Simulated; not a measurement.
# Si2Cu2Lu2, r2SCAN: a self-consistent calculation at fixed positions

Program: an electronic-structure code (development build), plane waves with its own PAW datasets. The cell is strained, with displaced atoms. It was generated, and needn't be a real material.

## Input

Lengths are in Å, energies in eV and positions fractional. Keys for the starting density, mixing and convergence are left out.

```yaml
crystal:
  lattice:
    - [2.060177, 3.568551, -0.00014]
    - [-2.059874, 3.568376, -0.000222]
    - [0.00014, -0.000356, 7.02458]
  atoms:
    - { symbol: Si, position: [0.337999, 0.31224, 0.709783] }
    - { symbol: Si, position: [0.710868, 0.636215, 0.239797] }
    - { symbol: Cu, position: [0.359285, 0.346616, 0.258373] }
    - { symbol: Cu, position: [0.654466, 0.651654, 0.721679] }
    - { symbol: Lu, position: [0.950859, 0.029562, 0.992732] }
    - { symbol: Lu, position: [0.02098, 0.992721, 0.497059] }
kpoints:
  mp_grid: { grid: [5, 5, 3], shift: [0.0, 0.0, 0.5] }
magnetization:
  spin_polarized: false
scf:
  occupations: { method: fermi_dirac }
  lower_state_search: "off"
hamiltonian:
  pseudopotentials: { kind: paw }
  xc: r2scan
basis:
  ecutwfc: 500
```

## Result

- Free energy: -44031.7248 eV per cell, -7338.6208 eV per atom (its zero depends on the PAW datasets)
- Energy extrapolated to zero smearing: -44031.6955 eV per cell
- Valence electrons: 96
- k-points at the start of the run: 38
- Spin: not polarised

Electrons near each atom are the smooth valence density's integral over a sphere (radii in Å: Si 1.40, Cu 1.40, Lu 1.40). The spheres may overlap, only waves up to 11 Å⁻¹ are summed, and the values aren't ionic charges.

| Atom | Electrons |
|---|---|
| Si 1 | 3.59 |
| Si 2 | 3.59 |
| Cu 3 | 18.90 |
| Cu 4 | 18.90 |
| Lu 5 | 22.84 |
| Lu 6 | 23.02 |

Long-wave Fourier components of the smooth valence density, as the integral over the cell of the density times exp(-iG·r), in electrons:

| h k l | d, Å | Re | Im |
|---|---|---|---|
| 0 0 1 | 7.025 | -4.79 | 0.26 |
| 1 1 0 | 3.568 | 25.8 | 1.03 |
| 1 0 0 | 3.568 | 16.5 | 4.29 |
| 0 1 0 | 3.568 | 17.5 | -3.02 |
| 0 0 2 | 3.512 | 4.19 | -2.46 |
| 1 1 -1 | 3.182 | -24.9 | 5.61 |
| 1 0 -1 | 3.181 | 23.0 | 5.32 |
| 1 1 1 | 3.181 | 27.2 | 4.56 |
| 1 0 1 | 3.181 | -20.2 | 7.79 |
| 0 1 -1 | 3.181 | 23.7 | -6.07 |
| 0 1 1 | 3.181 | -20.3 | -4.35 |
| 1 1 -2 | 2.503 | 44.3 | -3.80 |
| 1 0 -2 | 2.503 | 40.9 | -1.34 |
| 0 1 -2 | 2.503 | 40.4 | -5.33 |

This state isn't known to be the ground state.
